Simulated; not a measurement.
# Pt3Co3F18, r2SCAN: a self-consistent calculation at fixed positions

Program: an electronic-structure code (development build), plane waves with its own PAW datasets. The cell is a slab in vacuum. It was generated, and needn't be a real material.

## Input

Lengths are in Å, energies in eV and positions fractional. Keys for the starting density, mixing and convergence are left out.

```yaml
crystal:
  lattice:
    - [4.968589, 0.0, 0.0]
    - [2.405645, 4.325951, 0.0]
    - [0.0, 0.0, 22.244818]
  atoms:
    - { symbol: Pt, position: [0.124295, 0.126065, 0.077445] }
    - { symbol: Pt, position: [0.451814, 0.424252, 0.290102] }
    - { symbol: Pt, position: [0.778983, 0.747615, 0.498268] }
    - { symbol: Co, position: [0.784678, 0.775077, 0.181854] }
    - { symbol: Co, position: [0.135898, 0.075011, 0.395092] }
    - { symbol: Co, position: [0.444957, 0.395249, 0.605429] }
    - { symbol: F, position: [0.411696, 0.149584, 0.030216] }
    - { symbol: F, position: [0.733154, 0.472931, 0.236708] }
    - { symbol: F, position: [0.060719, 0.780554, 0.447529] }
    - { symbol: F, position: [0.808687, 0.40377, 0.027788] }
    - { symbol: F, position: [0.139554, 0.710167, 0.236552] }
    - { symbol: F, position: [0.47999, 0.015811, 0.446806] }
    - { symbol: F, position: [0.174897, 0.793985, 0.025827] }
    - { symbol: F, position: [0.507071, 0.116586, 0.23714] }
    - { symbol: F, position: [0.837578, 0.417818, 0.448952] }
    - { symbol: F, position: [0.842371, 0.065185, 0.130743] }
    - { symbol: F, position: [0.184042, 0.388106, 0.338106] }
    - { symbol: F, position: [0.508744, 0.693927, 0.552825] }
    - { symbol: F, position: [0.430624, 0.816671, 0.1306] }
    - { symbol: F, position: [0.774962, 0.160056, 0.34383] }
    - { symbol: F, position: [0.107141, 0.457091, 0.549615] }
    - { symbol: F, position: [0.06914, 0.431031, 0.131904] }
    - { symbol: F, position: [0.408554, 0.738896, 0.337908] }
    - { symbol: F, position: [0.745233, 0.055556, 0.550881] }
kpoints:
  mp_grid: { grid: [4, 4, 1], shift: [0.5, 0.5, 0.0] }
magnetization:
  spin_polarized: false
scf:
  occupations: { method: fermi_dirac }
  lower_state_search: "off"
hamiltonian:
  pseudopotentials: { kind: paw }
  xc: r2scan
basis:
  ecutwfc: 500
```

## Result

- Free energy: -67559.8321 eV per cell, -2814.9930 eV per atom (its zero depends on the PAW datasets)
- Energy extrapolated to zero smearing: -67559.5342 eV per cell
- Valence electrons: 231
- k-points at the start of the run: 8
- Spin: not polarised

Electrons near each atom are the smooth valence density's integral over a sphere (radii in Å: Pt 1.40, Co 1.39, F 0.96). The spheres may overlap, only waves up to 11 Å⁻¹ are summed, and the values aren't ionic charges.

| Atom | Electrons |
|---|---|
| Pt 1 | 17.95 |
| Pt 2 | 18.35 |
| Pt 3 | 18.17 |
| Co 4 | 16.55 |
| Co 5 | 16.52 |
| Co 6 | 16.15 |
| F 7 | 6.73 |
| F 8 | 6.76 |
| F 9 | 6.79 |
| F 10 | 6.70 |
| F 11 | 6.75 |
| F 12 | 6.83 |
| F 13 | 6.67 |
| F 14 | 6.83 |
| F 15 | 6.80 |
| F 16 | 6.75 |
| F 17 | 6.86 |
| F 18 | 6.77 |
| F 19 | 6.73 |
| F 20 | 6.77 |
| F 21 | 6.77 |
| F 22 | 6.81 |
| F 23 | 6.85 |
| F 24 | 6.80 |

Long-wave Fourier components of the smooth valence density, as the integral over the cell of the density times exp(-iG·r), in electrons:

| h k l | d, Å | Re | Im |
|---|---|---|---|
| 0 0 1 | 22.245 | -40.3 | -98.7 |
| 0 0 2 | 11.122 | 31.0 | -30.0 |
| 0 0 3 | 7.415 | -11.9 | -6.07 |
| 0 0 4 | 5.561 | 1.15 | -29.2 |
| 0 0 5 | 4.449 | 8.75 | -4.33 |
| 1 0 0 | 4.342 | -2.08 | -1.34 |
| 0 1 0 | 4.326 | -1.61 | -3.19 |
| 1 1 0 | 4.275 | -5.01 | 1.35 |
| 1 0 1 | 4.262 | 14.2 | -16.9 |
| 1 0 -1 | 4.262 | 15.9 | -0.40 |
| 0 1 1 | 4.246 | 16.3 | -15.1 |
| 0 1 -1 | 4.246 | 12.2 | 1.33 |
| 1 1 1 | 4.198 | -7.64 | -15.8 |
| 1 1 -1 | 4.198 | 8.55 | -20.5 |

This state isn't known to be the ground state. Spin polarisation was switched off, and a magnetic state may lie much lower.
